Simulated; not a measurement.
# Pb3Ce, r2SCAN +U: a self-consistent calculation at fixed positions

Program: an electronic-structure code (development build), plane waves with its own PAW datasets. The cell is strained, with displaced atoms. It was generated, and needn't be a real material.

## Input

Lengths are in Å, energies in eV and positions fractional. Keys for the starting density, mixing and convergence are left out.

```yaml
crystal:
  lattice:
    - [4.938453, 0.023447, 0.035675]
    - [0.023447, 4.814239, 0.007899]
    - [0.035675, 0.007899, 4.926846]
  atoms:
    - { symbol: Pb, position: [0.058071, 0.430589, 0.50571] }
    - { symbol: Pb, position: [0.490782, 0.99854, 0.506883] }
    - { symbol: Pb, position: [0.503359, 0.560783, 0.974076] }
    - { symbol: Ce, position: [0.002288, 0.994506, 0.95943] }
kpoints:
  mp_grid: { grid: [4, 4, 4], shift: [0.0, 0.0, 0.0] }
magnetization:
  spin_polarized: true
scf:
  occupations: { method: methfessel_paxton, width: 0.1631 }
hamiltonian:
  pseudopotentials: { kind: paw }
  xc: r2scan
  hubbard:
    projectors: all-electron-ortho-atomic
    sites: [{ species: Ce, l: f, u_eff: 3.35 }]
basis:
  ecutwfc: 500
```

## Result

- Free energy: -42353.1118 eV per cell, -10588.2780 eV per atom (its zero depends on the PAW datasets)
- Energy extrapolated to zero smearing: -42353.1112 eV per cell
- Valence electrons: 54
- k-points at the start of the run: 36
- Spin: collinear
- Total spin moment of the cell: about 1.1 μB

Electrons near each atom are the smooth valence density's integral over a sphere (radii in Å: Pb 1.40, Ce 1.40). The spheres may overlap, only waves up to 11 Å⁻¹ are summed, and the values aren't ionic charges. The spin moments are the program's own, from other spheres that don't overlap.

| Atom | Electrons | Spin moment, μB |
|---|---|---|
| Pb 1 | 12.12 | 0.00 |
| Pb 2 | 12.13 | 0.01 |
| Pb 3 | 12.10 | 0.00 |
| Ce 4 | 9.32 | 1.02 |

Eigenvalues of the Hubbard occupation matrices (spin up; spin down):

- Ce 4 4f: 0.01 0.01 0.01 0.01 0.02 0.02 0.99; 0.01 0.01 0.01 0.01 0.01 0.01 0.01

Long-wave Fourier components of the smooth valence density, as its integral over the cell times exp(-iG·r), in electrons:

| h k l | d, Å | Re | Im |
|---|---|---|---|
| 1 0 0 | 4.938 | -3.45 | -4.36 |
| 0 0 1 | 4.926 | -3.15 | 4.65 |
| 0 1 0 | 4.814 | -1.01 | -0.15 |
| 1 0 1 | 3.513 | -2.40 | 3.66 |
| 1 1 0 | 3.464 | -3.69 | -4.46 |
| 1 0 -1 | 3.463 | -2.68 | 3.67 |
| 0 1 1 | 3.449 | -3.73 | 7.11 |
| 0 1 -1 | 3.438 | -2.89 | 6.62 |
| 1 -1 0 | 3.431 | -1.03 | 8.43 |
| 1 1 1 | 2.850 | 25.1 | -0.13 |
| 1 -1 1 | 2.826 | 21.8 | -0.83 |
| 1 1 -1 | 2.817 | 23.7 | -3.19 |
| 1 -1 -1 | 2.805 | 22.6 | -4.03 |
| 2 0 0 | 2.469 | 19.1 | -3.64 |

This state isn't known to be the ground state. An open f shell has many self-consistent states, and a run often ends in a higher one.
